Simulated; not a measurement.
# Cu2Sc2O4, PBE: a self-consistent calculation at fixed positions

Program: an electronic-structure code (development build), plane waves with its own PAW datasets. The cell matches entry 4000167 of the Crystallography Open Database, at 0.980 times its volume per atom.

## Input

Lengths are in Å, energies in eV and positions fractional. Keys for the starting density, mixing and convergence are left out.

```yaml
crystal:
  lattice:
    - [3.22062041, 0.0, 0.0]
    - [-1.61031021, 2.78914151, 0.0]
    - [0.0, 0.0, 11.35491701]
  atoms:
    - { symbol: Cu, position: [0.3333, 0.6667, 0.25] }
    - { symbol: Cu, position: [0.6666, 0.3333, 0.75] }
    - { symbol: Sc, position: [0.0, 0.0, 0.0] }
    - { symbol: Sc, position: [0.0, 0.0, 0.5] }
    - { symbol: O, position: [0.3333, 0.6667, 0.08994] }
    - { symbol: O, position: [0.6666, 0.3333, 0.58994] }
    - { symbol: O, position: [0.3333, 0.6667, 0.41006] }
    - { symbol: O, position: [0.6667, 0.3334, 0.91006] }
kpoints:
  mp_grid: { grid: [6, 6, 2], shift: [0.0, 0.0, 0.5] }
magnetization:
  spin_polarized: false
scf:
  occupations: { method: methfessel_paxton, width: 0.247 }
  lower_state_search: "off"
hamiltonian:
  pseudopotentials: { kind: paw }
  xc: pbe
basis:
  ecutwfc: 420
```

## Result

- Free energy: -19800.7487 eV per cell, -2475.0936 eV per atom (its zero depends on the PAW datasets)
- Energy extrapolated to zero smearing: -19800.7487 eV per cell
- Valence electrons: 84
- k-points at the start of the run: 36
- Spin: not polarised

Electrons near each atom are the smooth valence density's integral over a sphere (radii in Å: Cu 1.40, Sc 1.40, O 0.95). The spheres may overlap, only waves up to 11 Å⁻¹ are summed, and the values aren't ionic charges.

| Atom | Electrons |
|---|---|
| Cu 1 | 19.07 |
| Cu 2 | 19.07 |
| Sc 3 | 9.96 |
| Sc 4 | 9.96 |
| O 5 | 5.79 |
| O 6 | 5.79 |
| O 7 | 5.79 |
| O 8 | 5.79 |

Long-wave Fourier components of the smooth valence density, as its integral over the cell times exp(-iG·r), in electrons:

| h k l | d, Å | Re | Im |
|---|---|---|---|
| 0 0 2 | 5.678 | -7.24 | 0.00 |
| 0 0 4 | 2.839 | 29.5 | 0.00 |
| 0 1 0 | 2.789 | -10.8 | 0.00 |
| 1 -1 0 | 2.789 | -10.8 | -0.01 |
| 1 0 0 | 2.789 | -10.8 | -0.01 |
| 0 1 1 | 2.709 | 31.7 | 0.00 |
| 0 1 -1 | 2.709 | -31.7 | 0.00 |
| 1 -1 1 | 2.709 | 31.7 | 0.01 |
| 1 -1 -1 | 2.709 | -31.7 | -0.01 |
| 1 0 1 | 2.709 | -31.7 | -0.01 |
| 1 0 -1 | 2.709 | 31.7 | 0.01 |
| 0 1 2 | 2.503 | 20.5 | 0.00 |
| 0 1 -2 | 2.503 | 20.5 | 0.00 |
| 1 -1 2 | 2.503 | 20.5 | 0.00 |

This state isn't known to be the ground state.
